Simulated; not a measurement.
# As2Mn2Rb2, LDA +U with spin-orbit coupling: a self-consistent calculation at fixed positions

Program: an electronic-structure code (development build), plane waves with its own PAW datasets. The cell is strained, with displaced atoms. It was generated, and needn't be a real material.

## Input

Lengths are in Å, energies in eV and positions fractional. Keys for the starting density, mixing and convergence are left out.

```yaml
crystal:
  lattice:
    - [4.357145, 0.00816, 0.012927]
    - [0.00816, 4.345119, -0.01376]
    - [0.023691, -0.025219, 7.998195]
  atoms:
    - { symbol: As, position: [0.004826, 0.499241, 0.172735] }
    - { symbol: As, position: [0.525476, 0.024184, 0.817084] }
    - { symbol: Mn, position: [0.020842, 0.02003, 0.000946], spin: 4.5, spin_axis: [0.06882, -0.64921, 0.75749] }
    - { symbol: Mn, position: [0.499759, 0.494354, 0.000687], spin: 4.5, spin_axis: [0.06882, -0.64921, 0.75749] }
    - { symbol: Rb, position: [0.009535, 0.494341, 0.644976] }
    - { symbol: Rb, position: [0.49645, 0.010722, 0.347456] }
kpoints:
  mp_grid: { grid: [4, 4, 3], shift: [0.5, 0.0, 0.5] }
magnetization:
  noncollinear: true
  spin_orbit: true
scf:
  occupations: { method: fermi_dirac }
hamiltonian:
  pseudopotentials: { kind: paw_fr }
  xc: lda
  hubbard:
    projectors: all-electron-ortho-atomic
    sites: [{ species: Mn, l: d, u_eff: 6.57 }]
basis:
  ecutwfc: 420
```

## Result

- Free energy: -23570.1940 eV per cell, -3928.3657 eV per atom (its zero depends on the PAW datasets)
- Energy extrapolated to zero smearing: -23570.1940 eV per cell
- Valence electrons: 78
- k-points at the start of the run: 48
- Spin: spinor wavefunctions
- Total spin moment of the cell: about (0.0, 0.0, 0.0) μB

Electrons near each atom are the smooth valence density's integral over a sphere (radii in Å: As 1.40, Mn 1.40, Rb 1.40). The spheres may overlap, only waves up to 11 Å⁻¹ are summed, and the values aren't ionic charges. The spin moments are the program's own, under a smooth weight round each atom that overlaps its neighbours', so an atom can show some of a neighbour's spin and they needn't add up to the total.

| Atom | Electrons | Spin moment (x, y, z), μB |
|---|---|---|
| As 1 | 14.31 | 0.00, 0.00, 0.01 |
| As 2 | 14.25 | 0.00, 0.00, -0.01 |
| Mn 3 | 14.08 | 0.21, -0.91, 4.05 |
| Mn 4 | 14.08 | -0.21, 0.91, -4.05 |
| Rb 5 | 7.49 | 0.00, 0.00, 0.00 |
| Rb 6 | 7.49 | 0.00, 0.00, 0.00 |

Eigenvalues of the Hubbard occupation matrices (spin and orbital together):

- Mn 3 3d: 0.03 0.06 0.07 0.07 0.09 0.99 0.99 0.99 0.99 0.99
- Mn 4 3d: 0.03 0.05 0.07 0.07 0.09 0.99 0.99 0.99 0.99 0.99

Long-wave Fourier components of the smooth valence density, as its integral over the cell times exp(-iG·r), in electrons:

| h k l | d, Å | Re | Im |
|---|---|---|---|
| 0 0 1 | 7.998 | 31.2 | 0.05 |
| 1 0 0 | 4.357 | 0.04 | -0.52 |
| 0 1 0 | 4.345 | -0.25 | -4.52 |
| 0 0 2 | 3.999 | 5.57 | -1.34 |
| 1 0 1 | 3.836 | -1.44 | -13.0 |
| 0 1 -1 | 3.828 | -2.01 | -14.6 |
| 1 0 -1 | 3.817 | 2.29 | 11.6 |
| 0 1 1 | 3.808 | 0.81 | 9.94 |
| 1 1 0 | 3.083 | -8.26 | 1.48 |
| 1 -1 0 | 3.071 | -8.33 | 0.07 |
| 1 0 2 | 2.955 | -0.41 | -25.6 |
| 0 1 -2 | 2.952 | -2.56 | -23.8 |
| 1 0 -2 | 2.938 | 2.81 | 21.2 |
| 0 1 2 | 2.933 | -0.17 | 22.7 |

This state isn't known to be the ground state.
